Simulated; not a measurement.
# CdTe, PBE: a self-consistent calculation at fixed positions

Program: an electronic-structure code (development build), plane waves with its own PAW datasets. The cell is a known structure type with other elements put in, at an estimated volume. It was generated, and needn't be a real material.

## Input

Lengths are in Å, energies in eV and positions fractional. Keys for the starting density, mixing and convergence are left out.

```yaml
crystal:
  lattice:
    - [0.0, 3.075032, 3.075032]
    - [3.075032, 0.0, 3.075032]
    - [3.075032, 3.075032, 0.0]
  atoms:
    - { symbol: Cd, position: [0.0, 0.0, 0.0] }
    - { symbol: Te, position: [0.25, 0.25, 0.25] }
kpoints:
  mp_grid: { grid: [5, 5, 5], shift: [0.0, 0.0, 0.0] }
magnetization:
  spin_polarized: false
scf:
  occupations: { method: fermi_dirac, width: 0.0123 }
  lower_state_search: "off"
hamiltonian:
  pseudopotentials: { kind: paw }
  xc: pbe
basis:
  ecutwfc: 420
```

## Result

- Free energy: -15234.8426 eV per cell, -7617.4213 eV per atom (its zero depends on the PAW datasets)
- Energy extrapolated to zero smearing: -15234.8426 eV per cell
- Valence electrons: 36
- k-points at the start of the run: 10
- Spin: not polarised

Electrons near each atom are the smooth valence density's integral over a sphere (radii in Å: Cd 1.40, Te 1.40). The spheres may overlap, only waves up to 11 Å⁻¹ are summed, and the values aren't ionic charges.

| Atom | Electrons |
|---|---|
| Cd 1 | 18.96 |
| Te 2 | 14.34 |

Long-wave Fourier components of the smooth valence density, as its integral over the cell times exp(-iG·r), in electrons:

| h k l | d, Å | Re | Im |
|---|---|---|---|
| 0 0 1 | 3.551 | 14.9 | -10.8 |
| 0 1 0 | 3.551 | 14.9 | -10.8 |
| 1 0 0 | 3.551 | 14.9 | -10.8 |
| 1 1 1 | 3.551 | 14.9 | 10.8 |
| 0 1 1 | 3.075 | 4.05 | 0.00 |
| 1 0 1 | 3.075 | 4.05 | 0.00 |
| 1 1 0 | 3.075 | 4.05 | 0.00 |
| 0 1 -1 | 2.174 | 16.8 | 0.00 |
| 1 0 -1 | 2.174 | 16.8 | 0.00 |
| 1 1 2 | 2.174 | 16.8 | 0.00 |
| 1 2 1 | 2.174 | 16.8 | 0.00 |
| 1 -1 0 | 2.174 | 16.8 | 0.00 |
| 2 1 1 | 2.174 | 16.8 | 0.00 |
| 0 1 2 | 1.854 | 8.32 | 5.34 |

This state isn't known to be the ground state.
